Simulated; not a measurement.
# Cl3Al, r2SCAN: a self-consistent calculation at fixed positions

Program: an electronic-structure code (development build), plane waves with its own PAW datasets. The cell matches entry 1010563 of the Crystallography Open Database, at 0.994 times its volume per atom.

## Input

Lengths are in Å, energies in eV and positions fractional. Keys for the starting density, mixing and convergence are left out.

```yaml
crystal:
  lattice:
    - [3.467986, 0.0, 0.0]
    - [-1.733993, 3.003366, 0.0]
    - [0.0, 0.0, 8.492823]
  atoms:
    - { symbol: Cl, position: [0.0, 0.0, 0.0] }
    - { symbol: Cl, position: [0.33333, 0.66667, 0.33333] }
    - { symbol: Cl, position: [0.66667, 0.33333, 0.66667] }
    - { symbol: Al, position: [0.0, 0.0, 0.5] }
kpoints:
  mp_grid: { grid: [6, 6, 2], shift: [0.0, 0.0, 0.5] }
magnetization:
  spin_polarized: false
scf:
  occupations: { method: fermi_dirac, width: 0.0841 }
  lower_state_search: "off"
hamiltonian:
  pseudopotentials: { kind: paw }
  xc: r2scan
basis:
  ecutwfc: 500
```

## Result

- Free energy: -3793.9105 eV per cell, -948.4776 eV per atom (its zero depends on the PAW datasets)
- Energy extrapolated to zero smearing: -3793.8770 eV per cell
- Valence electrons: 24
- k-points at the start of the run: 10
- Spin: not polarised

Electrons near each atom are the smooth valence density's integral over a sphere (radii in Å: Cl 1.28, Al 1.40). The spheres may overlap, only waves up to 11 Å⁻¹ are summed, and the values aren't ionic charges.

| Atom | Electrons |
|---|---|
| Cl 1 | 6.03 |
| Cl 2 | 6.23 |
| Cl 3 | 6.23 |
| Al 4 | 2.05 |

Long-wave Fourier components of the smooth valence density, as the integral over the cell of the density times exp(-iG·r), in electrons:

| h k l | d, Å | Re | Im |
|---|---|---|---|
| 0 0 1 | 8.493 | -1.99 | 0.00 |
| 0 0 2 | 4.246 | 1.52 | 0.00 |
| 0 1 0 | 3.003 | 0.43 | 0.00 |
| 1 0 0 | 3.003 | 0.43 | 0.00 |
| 1 -1 0 | 3.003 | 0.43 | 0.00 |
| 0 1 1 | 2.832 | 9.24 | 0.00 |
| 0 1 -1 | 2.832 | -0.19 | 0.00 |
| 1 0 1 | 2.832 | -0.19 | 0.00 |
| 1 0 -1 | 2.832 | 9.24 | 0.00 |
| 1 -1 1 | 2.832 | 9.24 | 0.00 |
| 1 -1 -1 | 2.832 | -0.19 | 0.00 |
| 0 0 3 | 2.831 | 9.07 | 0.00 |
| 0 1 2 | 2.452 | -0.16 | 0.00 |
| 0 1 -2 | 2.452 | 7.37 | 0.00 |

This state isn't known to be the ground state.
